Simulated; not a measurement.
# RbS2, PBE: a self-consistent calculation at fixed positions

Program: an electronic-structure code (development build), plane waves with its own PAW datasets. The cell is a crystal's, with a point defect. It was generated, and needn't be a real material.

## Input

Lengths are in Å, energies in eV and positions fractional. Keys for the starting density, mixing and convergence are left out.

```yaml
crystal:
  lattice:
    - [3.923808, -0.02418, -0.01242]
    - [-1.982844, 3.603057, -0.007979]
    - [-1.992251, 1.178254, 7.79229]
  atoms:
    - { symbol: Rb, position: [0.951337, 0.926028, 0.997297] }
    - { symbol: S, position: [0.291112, 0.735614, 0.69659] }
    - { symbol: S, position: [0.750658, 0.238545, 0.283469] }
kpoints:
  mp_grid: { grid: [5, 5, 3], shift: [0.0, 0.5, 0.0] }
magnetization:
  spin_polarized: false
scf:
  occupations: { method: fermi_dirac, width: 0.0678 }
  lower_state_search: "off"
hamiltonian:
  pseudopotentials: { kind: paw }
  xc: pbe
basis:
  ecutwfc: 420
```

## Result

- Free energy: -5068.7467 eV per cell, -1689.5822 eV per atom (its zero depends on the PAW datasets)
- Energy extrapolated to zero smearing: -5068.6642 eV per cell
- Valence electrons: 21
- k-points at the start of the run: 38
- Spin: not polarised

Electrons near each atom are the smooth valence density's integral over a sphere (radii in Å: Rb 1.40, S 1.32). The spheres may overlap, only waves up to 11 Å⁻¹ are summed, and the values aren't ionic charges.

| Atom | Electrons |
|---|---|
| Rb 1 | 7.50 |
| S 2 | 4.83 |
| S 3 | 4.85 |

Long-wave Fourier components of the smooth valence density, as its integral over the cell times exp(-iG·r), in electrons:

| h k l | d, Å | Re | Im |
|---|---|---|---|
| 0 0 1 | 7.790 | 4.78 | -0.06 |
| 0 0 2 | 3.895 | -0.74 | -0.59 |
| 0 1 0 | 3.553 | 4.43 | 2.24 |
| 0 1 1 | 3.425 | -1.61 | 1.40 |
| 1 -1 -1 | 3.424 | 7.16 | -1.53 |
| 1 0 0 | 3.385 | 3.78 | 1.56 |
| 1 -1 0 | 3.317 | -1.09 | 0.49 |
| 1 0 -1 | 3.296 | -0.87 | 2.38 |
| 0 1 -1 | 3.070 | 8.99 | 1.95 |
| 1 -1 -2 | 2.980 | 7.80 | -2.10 |
| 1 0 1 | 2.943 | 8.71 | 0.96 |
| 0 1 2 | 2.837 | 5.61 | 2.31 |
| 1 -1 1 | 2.779 | 4.19 | -0.60 |
| 1 0 -2 | 2.775 | 6.13 | 0.33 |

This state isn't known to be the ground state.
